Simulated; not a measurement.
# AuOK3, a composed functional: a self-consistent calculation at fixed positions

Program: an electronic-structure code (development build), plane waves with its own PAW datasets. The cell is disordered. It was generated, and needn't be a real material.

## Input

Lengths are in Å, energies in eV and positions fractional. Keys for the starting density, mixing and convergence are left out.

```yaml
crystal:
  lattice:
    - [4.866359, 0.357204, 0.395632]
    - [0.446446, 5.590452, 0.559262]
    - [0.19762, 0.463359, 5.660839]
  atoms:
    - { symbol: Au, position: [0.530689, 0.743622, 0.242316] }
    - { symbol: O, position: [0.372306, 0.372001, 0.379121] }
    - { symbol: K, position: [0.232859, 0.966148, 0.782175] }
    - { symbol: K, position: [0.904465, 0.194485, 0.272922] }
    - { symbol: K, position: [0.809615, 0.543471, 0.717748] }
kpoints:
  mp_grid: { grid: [4, 4, 3], shift: [0.5, 0.5, 0.0] }
magnetization:
  spin_polarized: false
scf:
  occupations: { method: gaussian, width: 0.0118 }
  lower_state_search: "off"
hamiltonian:
  pseudopotentials: { kind: paw }
  xc: { exchange: rpw86, correlation: pbe }
basis:
  ecutwfc: 420
```

## Result

- Free energy: -18468.4101 eV per cell, -3693.6820 eV per atom (its zero depends on the PAW datasets)
- Energy extrapolated to zero smearing: -18468.4101 eV per cell
- Valence electrons: 52
- k-points at the start of the run: 24
- Spin: not polarised

Electrons near each atom are the smooth valence density's integral over a sphere (radii in Å: Au 1.40, O 0.95, K 1.40). The spheres may overlap, only waves up to 11 Å⁻¹ are summed, and the values aren't ionic charges.

| Atom | Electrons |
|---|---|
| Au 1 | 17.74 |
| O 2 | 5.42 |
| K 3 | 7.85 |
| K 4 | 7.87 |
| K 5 | 7.84 |

Long-wave Fourier components of the smooth valence density, as the integral over the cell of the density times exp(-iG·r), in electrons:

| h k l | d, Å | Re | Im |
|---|---|---|---|
| 0 0 1 | 5.563 | -4.41 | -13.7 |
| 0 1 0 | 5.487 | -1.95 | 8.90 |
| 1 0 0 | 4.811 | -10.6 | 2.46 |
| 0 1 1 | 4.279 | 8.16 | 5.50 |
| 1 1 0 | 3.899 | 0.56 | -22.8 |
| 1 0 1 | 3.823 | 4.79 | 14.2 |
| 0 1 -1 | 3.617 | 1.82 | 3.22 |
| 1 1 1 | 3.533 | -2.74 | -7.88 |
| 1 0 -1 | 3.479 | -2.80 | -13.0 |
| 1 -1 0 | 3.389 | 5.33 | 6.90 |
| 1 -1 -1 | 2.942 | -28.5 | 5.32 |
| 1 1 -1 | 2.935 | 3.04 | -0.08 |
| 1 -1 1 | 2.849 | 22.0 | -5.38 |
| 0 0 2 | 2.781 | -23.7 | 4.40 |

This state isn't known to be the ground state.
